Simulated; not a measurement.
# Ge2Li2Ga4Au2Mg2, PBEsol: a self-consistent calculation at fixed positions

Program: an electronic-structure code (development build), plane waves with its own PAW datasets. The cell is a stack of two films. It was generated, and needn't be a real material.

## Input

Lengths are in Å, energies in eV and positions fractional. Keys for the starting density, mixing and convergence are left out.

```yaml
crystal:
  lattice:
    - [4.327357, 0.167307, 0.063304]
    - [2.308571, 3.962796, -0.021462]
    - [0.215508, -0.20879, 15.045703]
  atoms:
    - { symbol: Ge, position: [0.955143, 0.562905, 0.203144] }
    - { symbol: Ge, position: [0.212942, 0.944536, 0.423522] }
    - { symbol: Li, position: [0.166538, 0.937868, 0.061134] }
    - { symbol: Li, position: [0.593226, 0.207676, 0.31221] }
    - { symbol: Ga, position: [0.615366, 0.216905, 0.138477] }
    - { symbol: Ga, position: [0.934171, 0.553325, 0.38096] }
    - { symbol: Ga, position: [0.921937, 0.073826, 0.559969] }
    - { symbol: Ga, position: [0.224426, 0.387364, 0.793262] }
    - { symbol: Au, position: [0.217909, 0.404069, 0.619229] }
    - { symbol: Au, position: [0.55605, 0.717984, 0.854258] }
    - { symbol: Mg, position: [0.560423, 0.755337, 0.694443] }
    - { symbol: Mg, position: [0.811252, 0.150282, 0.904531] }
kpoints:
  mp_grid: { grid: [5, 5, 2], shift: [0.5, 0.0, 0.0] }
magnetization:
  spin_polarized: false
scf:
  occupations: { method: fermi_dirac, width: 0.0601 }
  lower_state_search: "off"
hamiltonian:
  pseudopotentials: { kind: paw }
  xc: pbesol
basis:
  ecutwfc: 420
```

## Result

- Free energy: -53724.9141 eV per cell, -4477.0762 eV per atom (its zero depends on the PAW datasets)
- Energy extrapolated to zero smearing: -53724.8854 eV per cell
- Valence electrons: 144
- k-points at the start of the run: 26
- Spin: not polarised

Electrons near each atom are the smooth valence density's integral over a sphere (radii in Å: Ge 1.40, Li 1.40, Ga 1.40, Au 1.40, Mg 1.40). The spheres may overlap, only waves up to 11 Å⁻¹ are summed, and the values aren't ionic charges.

| Atom | Electrons |
|---|---|
| Ge 1 | 12.78 |
| Ge 2 | 13.00 |
| Li 3 | 2.63 |
| Li 4 | 2.69 |
| Ga 5 | 11.97 |
| Ga 6 | 12.01 |
| Ga 7 | 12.07 |
| Ga 8 | 12.09 |
| Au 9 | 17.96 |
| Au 10 | 18.07 |
| Mg 11 | 9.16 |
| Mg 12 | 9.11 |

Long-wave Fourier components of the smooth valence density, as its integral over the cell times exp(-iG·r), in electrons:

| h k l | d, Å | Re | Im |
|---|---|---|---|
| 0 0 1 | 15.036 | -13.7 | 17.4 |
| 0 0 2 | 7.518 | -13.0 | 3.70 |
| 0 0 3 | 5.012 | -22.6 | 4.99 |
| 1 1 0 | 3.899 | -13.1 | -1.69 |
| 0 1 0 | 3.869 | -13.1 | -3.86 |
| 1 1 1 | 3.786 | 13.5 | 1.41 |
| 0 1 -1 | 3.774 | 0.04 | 1.86 |
| 1 1 -1 | 3.762 | -2.78 | 4.38 |
| 0 0 4 | 3.759 | -43.7 | 5.90 |
| 0 1 1 | 3.721 | -4.55 | -3.58 |
| 1 0 0 | 3.653 | 9.87 | -1.16 |
| 1 0 1 | 3.582 | -9.15 | 1.03 |
| 1 0 -1 | 3.518 | -33.7 | 38.0 |
| 0 1 -2 | 3.482 | 48.1 | -10.8 |

This state isn't known to be the ground state.
